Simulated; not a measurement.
# NbPd3, PBE: a self-consistent calculation at fixed positions

Program: an electronic-structure code (development build), plane waves with its own PAW datasets. The cell is strained, with displaced atoms. It was generated, and needn't be a real material.

## Input

Lengths are in Å, energies in eV and positions fractional. Keys for the starting density, mixing and convergence are left out.

```yaml
crystal:
  lattice:
    - [-0.031666, 3.845277, -0.015517]
    - [3.866108, -0.031666, 0.007525]
    - [1.909577, 1.922567, -4.025954]
  atoms:
    - { symbol: Nb, position: [0.013051, 0.018242, 0.988164] }
    - { symbol: Pd, position: [0.686297, 0.223967, 0.510039] }
    - { symbol: Pd, position: [0.226714, 0.715978, 0.507564] }
    - { symbol: Pd, position: [0.51238, 0.530376, 0.999005] }
kpoints:
  mp_grid: { grid: [5, 5, 5], shift: [0.5, 0.5, 0.5] }
magnetization:
  spin_polarized: false
scf:
  occupations: { method: cold, width: 0.117 }
  lower_state_search: "off"
hamiltonian:
  pseudopotentials: { kind: paw }
  xc: pbe
basis:
  ecutwfc: 420
```

## Result

- Free energy: -25471.9616 eV per cell, -6367.9904 eV per atom (its zero depends on the PAW datasets)
- Energy extrapolated to zero smearing: -25471.9584 eV per cell
- Valence electrons: 67
- k-points at the start of the run: 63
- Spin: not polarised

Electrons near each atom are the smooth valence density's integral over a sphere (radii in Å: Nb 1.40, Pd 1.40). The spheres may overlap, only waves up to 11 Å⁻¹ are summed, and the values aren't ionic charges.

| Atom | Electrons |
|---|---|
| Nb 1 | 11.37 |
| Pd 2 | 17.59 |
| Pd 3 | 17.57 |
| Pd 4 | 17.59 |

Long-wave Fourier components of the smooth valence density, as its integral over the cell times exp(-iG·r), in electrons:

| h k l | d, Å | Re | Im |
|---|---|---|---|
| 0 0 1 | 4.022 | -5.23 | 2.30 |
| 0 1 0 | 3.489 | -5.58 | 1.45 |
| 1 0 1 | 3.480 | -2.09 | 1.54 |
| 0 1 1 | 3.479 | -4.07 | 2.19 |
| 1 0 0 | 3.458 | -8.25 | -0.52 |
| 1 -1 0 | 2.749 | -4.49 | -0.39 |
| 1 1 1 | 2.704 | -3.26 | -11.9 |
| 1 -1 1 | 2.278 | 30.8 | 2.05 |
| 1 -1 -1 | 2.261 | 30.2 | 3.15 |
| 1 1 2 | 2.247 | 29.1 | 3.52 |
| 1 1 0 | 2.241 | 28.0 | 4.48 |
| 1 0 2 | 2.208 | -5.93 | 0.57 |
| 0 1 -1 | 2.207 | -3.72 | 0.91 |
| 0 1 2 | 2.199 | -4.63 | 1.62 |

This state isn't known to be the ground state.
